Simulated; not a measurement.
# CrCa, ωPBEh: a self-consistent calculation at fixed positions

Program: an electronic-structure code (development build), plane waves with its own PAW datasets. The cell is a known structure type with other elements put in, at an estimated volume. It was generated, and needn't be a real material.

## Input

Lengths are in Å, energies in eV and positions fractional. Keys for the starting density, mixing and convergence are left out.

```yaml
crystal:
  lattice:
    - [3.431755, 0.0, 0.0]
    - [0.0, 3.431755, 0.0]
    - [0.0, 0.0, 3.431755]
  atoms:
    - { symbol: Cr, position: [0.0, 0.0, 0.0] }
    - { symbol: Ca, position: [0.5, 0.5, 0.5] }
kpoints:
  mp_grid: { grid: [3, 3, 3], shift: [0, 0, 0] }
magnetization:
  spin_polarized: false
scf:
  occupations: { method: fermi_dirac, width: 0.1222 }
hamiltonian:
  pseudopotentials: { kind: paw }
  xc: wpbeh
basis:
  ecutwfc: 420
```

## Result

The hybrid ran on the mesh above. Its free energy and density were then corrected to a 5×5×5 mesh, by adding the change that a PBE run showed between the two meshes.

- Free energy: -5191.2496 eV per cell, -2595.6248 eV per atom (its zero depends on the PAW datasets)
- Valence electrons: 24
- k-points at the start of the run: 4
- Spin: not polarised

Electrons near each atom are the smooth valence density's integral over a sphere (radii in Å: Cr 1.40, Ca 1.40). The spheres may overlap, only waves up to 11 Å⁻¹ are summed, and the values aren't ionic charges.

| Atom | Electrons |
|---|---|
| Cr 1 | 13.03 |
| Ca 2 | 8.67 |

Long-wave Fourier components of the smooth valence density, as its integral over the cell times exp(-iG·r), in electrons:

| h k l | d, Å | Re | Im |
|---|---|---|---|
| 0 0 1 | 3.432 | 3.92 | 0.00 |
| 0 1 0 | 3.432 | 3.92 | 0.00 |
| 1 0 0 | 3.432 | 3.92 | 0.00 |
| 0 1 1 | 2.427 | 12.5 | 0.00 |
| 0 1 -1 | 2.427 | 12.5 | 0.00 |
| 1 0 1 | 2.427 | 12.5 | 0.00 |
| 1 0 -1 | 2.427 | 12.5 | 0.00 |
| 1 1 0 | 2.427 | 12.5 | 0.00 |
| 1 -1 0 | 2.427 | 12.5 | 0.00 |
| 1 1 1 | 1.981 | 2.88 | 0.00 |
| 1 1 -1 | 1.981 | 2.88 | 0.00 |
| 1 -1 1 | 1.981 | 2.88 | 0.00 |
| 1 -1 -1 | 1.981 | 2.88 | 0.00 |
| 0 0 2 | 1.716 | 8.50 | 0.00 |

A later search on this cell and these settings reached a state 341 meV per atom lower, so the state above isn't the ground state.
